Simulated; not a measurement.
# Ni2TiSn, a composed functional: a self-consistent calculation at fixed positions

Program: an electronic-structure code (development build), plane waves with its own PAW datasets. The cell matches entry 1538588 of the Crystallography Open Database, at 1.033 times its volume per atom.

## Input

Lengths are in Å, energies in eV and positions fractional. Keys for the starting density, mixing and convergence are left out.

```yaml
crystal:
  lattice:
    - [0.0, 3.077478, 3.077478]
    - [3.077478, 0.0, 3.077478]
    - [3.077478, 3.077478, 0.0]
  atoms:
    - { symbol: Ni, position: [0.25, 0.25, 0.25] }
    - { symbol: Ni, position: [0.75, 0.75, 0.75] }
    - { symbol: Ti, position: [0.5, 0.5, 0.5] }
    - { symbol: Sn, position: [0.0, 0.0, 0.0] }
kpoints:
  mp_grid: { grid: [3, 3, 3], shift: [0, 0, 0] }
magnetization:
  spin_polarized: false
scf:
  occupations: { method: fermi_dirac }
hamiltonian:
  pseudopotentials: { kind: paw }
  xc:
    exchange: hjs_pbesol
    correlation: pbesol
    exx: { coeff: 0.19, omega: 0.296 }
basis:
  ecutwfc: 420
```

## Result

The hybrid ran on the mesh above. Its free energy and density were then corrected to a 5×5×5 mesh, by adding the change that a PBEsol run showed between the two meshes.

- Free energy: -20071.2646 eV per cell, -5017.8161 eV per atom (its zero depends on the PAW datasets)
- Valence electrons: 62
- k-points at the start of the run: 4
- Spin: not polarised

Electrons near each atom are the smooth valence density's integral over a sphere (radii in Å: Ni 1.38, Ti 1.40, Sn 1.40). The spheres may overlap, only waves up to 11 Å⁻¹ are summed, and the values aren't ionic charges.

| Atom | Electrons |
|---|---|
| Ni 1 | 17.91 |
| Ni 2 | 17.91 |
| Ti 3 | 10.74 |
| Sn 4 | 12.41 |

Long-wave Fourier components of the smooth valence density, as its integral over the cell times exp(-iG·r), in electrons:

| h k l | d, Å | Re | Im |
|---|---|---|---|
| 1 1 1 | 3.554 | 1.14 | 0.00 |
| 0 0 1 | 3.554 | 1.14 | 0.00 |
| 0 1 0 | 3.554 | 1.14 | 0.00 |
| 1 0 0 | 3.554 | 1.14 | 0.00 |
| 0 1 1 | 3.078 | -12.0 | 0.00 |
| 1 0 1 | 3.078 | -12.0 | 0.00 |
| 1 1 0 | 3.078 | -12.0 | 0.00 |
| 1 2 1 | 2.176 | 33.5 | 0.00 |
| 2 1 1 | 2.176 | 33.5 | 0.00 |
| 0 1 -1 | 2.176 | 33.5 | 0.00 |
| 1 0 -1 | 2.176 | 33.5 | 0.00 |
| 1 1 2 | 2.176 | 33.5 | 0.00 |
| 1 -1 0 | 2.176 | 33.5 | 0.00 |
| 0 2 1 | 1.856 | 0.40 | 0.00 |

This state isn't known to be the ground state.
